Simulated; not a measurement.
# Ce2H2Ge2Co2, PBE: a self-consistent calculation at fixed positions

Program: an electronic-structure code (development build), plane waves with its own PAW datasets. The cell is a slab in vacuum. It was generated, and needn't be a real material.

## Input

Lengths are in Å, energies in eV and positions fractional. Keys for the starting density, mixing and convergence are left out.

```yaml
crystal:
  lattice:
    - [7.855895, 0.0, 0.0]
    - [-0.188793, 5.720023, 0.0]
    - [0.0, 0.0, 12.83403]
  atoms:
    - { symbol: Ce, position: [0.679971, 0.880029, 0.164075] }
    - { symbol: Ce, position: [0.325222, 0.358479, 0.16835] }
    - { symbol: H, position: [0.486607, 0.101748, 0.045331] }
    - { symbol: H, position: [0.484041, 0.651826, 0.035589] }
    - { symbol: Ge, position: [0.151193, 0.872008, 0.156243] }
    - { symbol: Ge, position: [0.799197, 0.371221, 0.155046] }
    - { symbol: Co, position: [0.994233, 0.56824, 0.066496] }
    - { symbol: Co, position: [0.992541, 0.161306, 0.067081] }
kpoints:
  mp_grid: { grid: [3, 3, 1], shift: [0.5, 0.0, 0.0] }
magnetization:
  spin_polarized: false
scf:
  occupations: { method: fermi_dirac }
  lower_state_search: "off"
hamiltonian:
  pseudopotentials: { kind: paw }
  xc: pbe
basis:
  ecutwfc: 420
```

## Result

- Free energy: -32020.1277 eV per cell, -4002.5160 eV per atom (its zero depends on the PAW datasets)
- Energy extrapolated to zero smearing: -32019.7257 eV per cell
- Valence electrons: 88
- k-points at the start of the run: 5
- Spin: not polarised

Electrons near each atom are the smooth valence density's integral over a sphere (radii in Å: Ce 1.40, H 0.66, Ge 1.40, Co 1.39). The spheres may overlap, only waves up to 11 Å⁻¹ are summed, and the values aren't ionic charges.

| Atom | Electrons |
|---|---|
| Ce 1 | 9.25 |
| Ce 2 | 9.24 |
| H 3 | 0.57 |
| H 4 | 0.56 |
| Ge 5 | 12.83 |
| Ge 6 | 13.09 |
| Co 7 | 16.60 |
| Co 8 | 16.55 |

Long-wave Fourier components of the smooth valence density, as its integral over the cell times exp(-iG·r), in electrons:

| h k l | d, Å | Re | Im |
|---|---|---|---|
| 0 0 1 | 12.834 | 59.2 | -56.0 |
| 1 0 0 | 7.852 | 33.1 | 3.13 |
| 1 0 1 | 6.698 | 31.0 | -12.4 |
| 1 0 -1 | 6.698 | 27.1 | 17.2 |
| 0 0 2 | 6.417 | 4.04 | -64.6 |
| 0 1 0 | 5.720 | -4.76 | -7.36 |
| 0 1 1 | 5.225 | -8.08 | -4.61 |
| 0 1 -1 | 5.225 | -1.11 | -7.67 |
| 1 0 2 | 4.969 | 20.5 | -24.7 |
| 1 0 -2 | 4.969 | 15.0 | 25.7 |
| 1 -1 0 | 4.698 | -9.38 | -1.57 |
| 1 1 0 | 4.552 | 1.98 | -9.30 |
| 1 -1 1 | 4.411 | -11.9 | 5.89 |
| 1 -1 -1 | 4.411 | -4.05 | -3.82 |

This state isn't known to be the ground state.
